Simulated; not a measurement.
# Zn2Pr, RPBE: a self-consistent calculation at fixed positions

Program: an electronic-structure code (development build), plane waves with its own PAW datasets. The cell is a known structure type with other elements put in, then strained and with its atoms displaced. It was generated, and needn't be a real material.

## Input

Lengths are in Å, energies in eV and positions fractional. Keys for the starting density, mixing and convergence are left out.

```yaml
crystal:
  lattice:
    - [4.4479, -0.000257, 0.002303]
    - [-2.224172, 3.86474, -0.006661]
    - [0.001904, -0.005259, 3.686781]
  atoms:
    - { symbol: Zn, position: [0.261287, 0.632608, 0.54075] }
    - { symbol: Zn, position: [0.710531, 0.332778, 0.459231] }
    - { symbol: Pr, position: [0.984653, 0.96269, 0.013669] }
kpoints:
  mp_grid: { grid: [5, 5, 5], shift: [0.0, 0.5, 0.5] }
magnetization:
  spin_polarized: false
scf:
  occupations: { method: fermi_dirac }
  lower_state_search: "off"
hamiltonian:
  pseudopotentials: { kind: paw }
  xc: rpbe
basis:
  ecutwfc: 420
```

## Result

- Free energy: -13593.0652 eV per cell, -4531.0217 eV per atom (its zero depends on the PAW datasets)
- Energy extrapolated to zero smearing: -13592.8341 eV per cell
- Valence electrons: 37
- k-points at the start of the run: 63
- Spin: not polarised

Electrons near each atom are the smooth valence density's integral over a sphere (radii in Å: Zn 1.40, Pr 1.40). The spheres may overlap, only waves up to 11 Å⁻¹ are summed, and the values aren't ionic charges.

| Atom | Electrons |
|---|---|
| Zn 1 | 11.47 |
| Zn 2 | 11.47 |
| Pr 3 | 10.43 |

Long-wave Fourier components of the smooth valence density, as its integral over the cell times exp(-iG·r), in electrons:

| h k l | d, Å | Re | Im |
|---|---|---|---|
| 0 1 0 | 3.865 | -3.85 | 0.55 |
| 1 -1 0 | 3.855 | -6.02 | -0.78 |
| 1 0 0 | 3.855 | 4.50 | 0.46 |
| 0 0 1 | 3.687 | -11.0 | -0.63 |
| 0 1 -1 | 2.671 | 16.5 | 2.76 |
| 1 -1 1 | 2.668 | 12.4 | -1.17 |
| 1 0 -1 | 2.665 | 3.00 | 0.70 |
| 0 1 1 | 2.664 | 10.2 | 1.29 |
| 1 0 1 | 2.664 | 10.9 | 0.61 |
| 1 -1 -1 | 2.662 | 18.1 | -0.50 |
| 1 -2 0 | 2.229 | 16.5 | -2.94 |
| 1 1 0 | 2.229 | 15.1 | 3.47 |
| 2 -1 0 | 2.224 | 14.3 | 0.61 |
| 0 2 0 | 1.932 | -1.70 | 0.18 |

This state isn't known to be the ground state.
